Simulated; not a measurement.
# Y4Mn4Ga4, PBE: a self-consistent calculation at fixed positions

Program: an electronic-structure code (development build), plane waves with its own PAW datasets. The cell is a known structure type with other elements put in, then strained and with its atoms displaced. It was generated, and needn't be a real material.

## Input

Lengths are in Å, energies in eV and positions fractional. Keys for the starting density, mixing and convergence are left out.

```yaml
crystal:
  lattice:
    - [7.108256, 0.044984, -0.09771]
    - [0.026288, 4.103035, 0.073112]
    - [-0.111433, 0.142681, 7.979172]
  atoms:
    - { symbol: "Y", position: [0.997728, 0.223235, 0.685343] }
    - { symbol: "Y", position: [0.478642, 0.77008, 0.20135] }
    - { symbol: "Y", position: [0.522326, 0.299852, 0.823309] }
    - { symbol: "Y", position: [0.991869, 0.73236, 0.317078] }
    - { symbol: Mn, position: [0.118672, 0.237682, 0.057898] }
    - { symbol: Mn, position: [0.364599, 0.767045, 0.570226] }
    - { symbol: Mn, position: [0.645177, 0.24452, 0.439071] }
    - { symbol: Mn, position: [0.852785, 0.754424, 0.931611] }
    - { symbol: Ga, position: [0.294461, 0.249547, 0.390757] }
    - { symbol: Ga, position: [0.209717, 0.768086, 0.882431] }
    - { symbol: Ga, position: [0.772948, 0.204337, 0.106207] }
    - { symbol: Ga, position: [0.733153, 0.720566, 0.612484] }
kpoints:
  mp_grid: { grid: [3, 5, 3], shift: [0.5, 0.0, 0.5] }
magnetization:
  spin_polarized: false
scf:
  occupations: { method: fermi_dirac }
  lower_state_search: "off"
hamiltonian:
  pseudopotentials: { kind: paw }
  xc: pbe
basis:
  ecutwfc: 420
```

## Result

- Free energy: -46122.4251 eV per cell, -3843.5354 eV per atom (its zero depends on the PAW datasets)
- Energy extrapolated to zero smearing: -46122.0711 eV per cell
- Valence electrons: 156
- k-points at the start of the run: 23
- Spin: not polarised

Electrons near each atom are the smooth valence density's integral over a sphere (radii in Å: Y 1.40, Mn 1.40, Ga 1.40). The spheres may overlap, only waves up to 11 Å⁻¹ are summed, and the values aren't ionic charges.

| Atom | Electrons |
|---|---|
| Y 1 | 8.95 |
| Y 2 | 8.91 |
| Y 3 | 8.90 |
| Y 4 | 8.89 |
| Mn 5 | 14.37 |
| Mn 6 | 14.37 |
| Mn 7 | 14.41 |
| Mn 8 | 14.44 |
| Ga 9 | 12.30 |
| Ga 10 | 12.24 |
| Ga 11 | 12.32 |
| Ga 12 | 12.35 |

Long-wave Fourier components of the smooth valence density, as its integral over the cell times exp(-iG·r), in electrons:

| h k l | d, Å | Re | Im |
|---|---|---|---|
| 0 0 1 | 7.973 | -0.52 | 1.98 |
| 1 0 0 | 7.106 | 1.23 | 3.57 |
| 1 0 -1 | 5.380 | 26.8 | -0.84 |
| 1 0 1 | 5.232 | 24.3 | 2.87 |
| 0 1 0 | 4.101 | 4.44 | 0.48 |
| 0 0 2 | 3.986 | 21.1 | 2.03 |
| 0 1 1 | 3.701 | -17.2 | -3.76 |
| 0 1 -1 | 3.595 | 23.9 | 2.15 |
| 1 1 0 | 3.573 | 4.09 | -0.93 |
| 2 0 0 | 3.553 | -18.4 | 1.81 |
| 1 -1 0 | 3.531 | 0.28 | -2.08 |
| 1 0 -2 | 3.519 | -10.8 | 3.41 |
| 1 0 2 | 3.436 | 12.9 | 0.96 |
| 1 -1 -1 | 3.284 | 0.41 | 0.38 |

This state isn't known to be the ground state.
